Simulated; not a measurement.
# Ho2Ag2Sn2, r2SCAN: a self-consistent calculation at fixed positions

Program: an electronic-structure code (development build), plane waves with its own PAW datasets. The cell is strained, with displaced atoms. It was generated, and needn't be a real material.

## Input

Lengths are in Å, energies in eV and positions fractional. Keys for the starting density, mixing and convergence are left out.

```yaml
crystal:
  lattice:
    - [2.418452, 4.152882, 0.011201]
    - [-2.348307, 4.112384, 0.02417]
    - [-0.020312, 0.031983, 7.470983]
  atoms:
    - { symbol: Ho, position: [0.932561, 0.03639, 0.003473] }
    - { symbol: Ho, position: [0.021154, 0.014681, 0.489845] }
    - { symbol: Ag, position: [0.340663, 0.355439, 0.681337] }
    - { symbol: Ag, position: [0.672003, 0.678672, 0.195317] }
    - { symbol: Sn, position: [0.352417, 0.323907, 0.292255] }
    - { symbol: Sn, position: [0.672848, 0.663256, 0.764818] }
kpoints:
  mp_grid: { grid: [4, 5, 3], shift: [0.0, 0.0, 0.5] }
magnetization:
  spin_polarized: false
scf:
  occupations: { method: fermi_dirac, width: 0.0759 }
  lower_state_search: standard
hamiltonian:
  pseudopotentials: { kind: paw }
  xc: r2scan
basis:
  ecutwfc: 500
```

## Result

- Free energy: -49944.1898 eV per cell, -8324.0316 eV per atom (its zero depends on the PAW datasets)
- Energy extrapolated to zero smearing: -49943.9016 eV per cell
- Valence electrons: 108
- k-points at the start of the run: 31
- Spin: not polarised

Electrons near each atom are the smooth valence density's integral over a sphere (radii in Å: Ho 1.40, Ag 1.40, Sn 1.40). The spheres may overlap, only waves up to 11 Å⁻¹ are summed, and the values aren't ionic charges.

| Atom | Electrons |
|---|---|
| Ho 1 | 18.84 |
| Ho 2 | 18.88 |
| Ag 3 | 18.18 |
| Ag 4 | 18.16 |
| Sn 5 | 12.41 |
| Sn 6 | 12.35 |

Long-wave Fourier components of the smooth valence density, as its integral over the cell times exp(-iG·r), in electrons:

| h k l | d, Å | Re | Im |
|---|---|---|---|
| 0 0 1 | 7.471 | -3.56 | -1.84 |
| 1 0 0 | 4.160 | 4.40 | 6.03 |
| 1 1 0 | 4.132 | 7.61 | 1.99 |
| 0 1 0 | 4.099 | 5.89 | -3.84 |
| 0 0 2 | 3.735 | -7.79 | -12.2 |
| 1 0 -1 | 3.635 | -6.21 | 21.2 |
| 1 0 1 | 3.633 | 7.91 | 19.5 |
| 1 1 1 | 3.629 | -6.98 | -4.59 |
| 0 1 1 | 3.607 | 7.77 | 5.74 |
| 1 1 -1 | 3.603 | 6.77 | -7.73 |
| 0 1 -1 | 3.580 | -3.95 | 14.1 |
| 1 1 2 | 2.783 | 40.4 | 6.31 |
| 1 0 -2 | 2.780 | 38.9 | -5.98 |
| 1 0 2 | 2.779 | 41.5 | 7.18 |

This state isn't known to be the ground state.
